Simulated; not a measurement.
# OsF2, PBEsol: a self-consistent calculation at fixed positions

Program: an electronic-structure code (development build), plane waves with its own PAW datasets. The cell is a known structure type with other elements put in, then strained and with its atoms displaced. It was generated, and needn't be a real material.

## Input

Lengths are in Å, energies in eV and positions fractional. Keys for the starting density, mixing and convergence are left out.

```yaml
crystal:
  lattice:
    - [2.995454, -0.010471, 0.101723]
    - [-1.506795, 2.606698, -0.098252]
    - [0.139591, -0.075093, 4.140609]
  atoms:
    - { symbol: Os, position: [0.994969, 0.022948, 0.013109] }
    - { symbol: F, position: [0.319441, 0.643367, 0.269307] }
    - { symbol: F, position: [0.705024, 0.358812, 0.738294] }
kpoints:
  mp_grid: { grid: [7, 7, 4], shift: [0.0, 0.0, 0.5] }
magnetization:
  spin_polarized: false
scf:
  occupations: { method: fermi_dirac }
  lower_state_search: "off"
hamiltonian:
  pseudopotentials: { kind: paw }
  xc: pbesol
basis:
  ecutwfc: 420
```

## Result

- Free energy: -12845.7309 eV per cell, -4281.9103 eV per atom (its zero depends on the PAW datasets)
- Energy extrapolated to zero smearing: -12845.7030 eV per cell
- Valence electrons: 30
- k-points at the start of the run: 98
- Spin: not polarised

Electrons near each atom are the smooth valence density's integral over a sphere (radii in Å: Os 1.40, F 0.96). The spheres may overlap, only waves up to 11 Å⁻¹ are summed, and the values aren't ionic charges.

| Atom | Electrons |
|---|---|
| Os 1 | 15.33 |
| F 2 | 6.82 |
| F 3 | 6.76 |

Long-wave Fourier components of the smooth valence density, as its integral over the cell times exp(-iG·r), in electrons:

| h k l | d, Å | Re | Im |
|---|---|---|---|
| 0 0 1 | 4.131 | 10.4 | -0.92 |
| 0 1 0 | 2.600 | 1.57 | -1.09 |
| 1 -1 0 | 2.598 | 2.64 | 1.72 |
| 1 0 0 | 2.587 | 4.30 | 0.53 |
| 1 -1 1 | 2.279 | 14.4 | -0.16 |
| 0 1 -1 | 2.237 | 0.14 | -0.51 |
| 1 0 1 | 2.233 | -1.48 | 0.47 |
| 0 1 1 | 2.166 | 12.9 | -1.55 |
| 1 0 -1 | 2.154 | 14.0 | 0.24 |
| 1 -1 -1 | 2.127 | -1.11 | 1.81 |
| 0 0 2 | 2.066 | -2.40 | -0.55 |
| 1 -1 2 | 1.681 | 5.52 | -0.22 |
| 1 0 2 | 1.647 | 6.65 | -0.86 |
| 0 1 -2 | 1.647 | 8.22 | 0.27 |

This state isn't known to be the ground state.
